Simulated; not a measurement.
# Zr4Mn8, a composed functional: a self-consistent calculation at fixed positions

Program: an electronic-structure code (development build), plane waves with its own PAW datasets. The cell is a slab in vacuum. It was generated, and needn't be a real material.

## Input

Lengths are in Å, energies in eV and positions fractional. Keys for the starting density, mixing and convergence are left out.

```yaml
crystal:
  lattice:
    - [8.555259, 0.0, 0.0]
    - [-0.034703, -5.280639, 0.0]
    - [0.0, 0.0, 20.0479686]
  atoms:
    - { symbol: Zr, position: [0.073347, 0.269037, 0.57601689] }
    - { symbol: Zr, position: [0.558618, 0.261371, 0.43158281] }
    - { symbol: Zr, position: [0.456684, 0.271323, 0.57172963] }
    - { symbol: Zr, position: [0.942701, 0.270249, 0.42398311] }
    - { symbol: Mn, position: [0.247554, 0.518632, 0.46482718] }
    - { symbol: Mn, position: [0.764668, 0.513073, 0.53749384] }
    - { symbol: Mn, position: [0.255847, 0.776526, 0.57436101] }
    - { symbol: Mn, position: [0.747978, 0.013073, 0.5338001] }
    - { symbol: Mn, position: [0.254144, 0.010503, 0.4630506] }
    - { symbol: Mn, position: [0.755752, 0.754342, 0.42884002] }
    - { symbol: Mn, position: [0.00566, 0.767328, 0.49920886] }
    - { symbol: Mn, position: [0.516484, 0.771926, 0.49730827] }
kpoints:
  mp_grid: { grid: [2, 4, 1], shift: [0.5, 0.5, 0.0] }
magnetization:
  spin_polarized: false
scf:
  occupations: { method: methfessel_paxton, width: 0.0511 }
  lower_state_search: "off"
hamiltonian:
  pseudopotentials: { kind: paw }
  xc:
    exchange: { pbe: { weight: 1.0, kappa: 0.888, mu: 0.1451 } }
    correlation: lyp
efield:
  axis: 3
  dipole_correction: true
  amplitude: -0.162
basis:
  ecutwfc: 420
```

## Result

- Free energy: -47510.9327 eV per cell, -3959.2444 eV per atom (its zero depends on the PAW datasets)
- Energy extrapolated to zero smearing: -47510.9328 eV per cell
- Valence electrons: 168
- k-points at the start of the run: 4
- Spin: not polarised

Electrons near each atom are the smooth valence density's integral over a sphere (radii in Å: Zr 1.40, Mn 1.40). The spheres may overlap, only waves up to 11 Å⁻¹ are summed, and the values aren't ionic charges.

| Atom | Electrons |
|---|---|
| Zr 1 | 9.83 |
| Zr 2 | 9.91 |
| Zr 3 | 9.88 |
| Zr 4 | 9.83 |
| Mn 5 | 14.36 |
| Mn 6 | 14.38 |
| Mn 7 | 14.27 |
| Mn 8 | 14.43 |
| Mn 9 | 14.35 |
| Mn 10 | 14.39 |
| Mn 11 | 14.46 |
| Mn 12 | 14.49 |

Long-wave Fourier components of the smooth valence density, as its integral over the cell times exp(-iG·r), in electrons:

| h k l | d, Å | Re | Im |
|---|---|---|---|
| 0 0 1 | 20.048 | -157 | 0.16 |
| 0 0 2 | 10.024 | 126 | 0.06 |
| 1 0 0 | 8.555 | 0.29 | 0.89 |
| 1 0 1 | 7.869 | 6.43 | -1.56 |
| 1 0 -1 | 7.869 | -6.53 | -0.59 |
| 0 0 3 | 6.683 | -84.4 | -0.76 |
| 1 0 2 | 6.507 | -9.71 | 2.24 |
| 1 0 -2 | 6.507 | 8.60 | 0.85 |
| 0 1 0 | 5.281 | 1.72 | 16.7 |
| 1 0 3 | 5.266 | 7.05 | -2.51 |
| 1 0 -3 | 5.266 | -4.70 | -1.56 |
| 0 1 1 | 5.106 | -1.49 | -17.5 |
| 0 1 -1 | 5.106 | -2.34 | -17.8 |
| 0 0 4 | 5.012 | 42.9 | 1.76 |

This state isn't known to be the ground state.
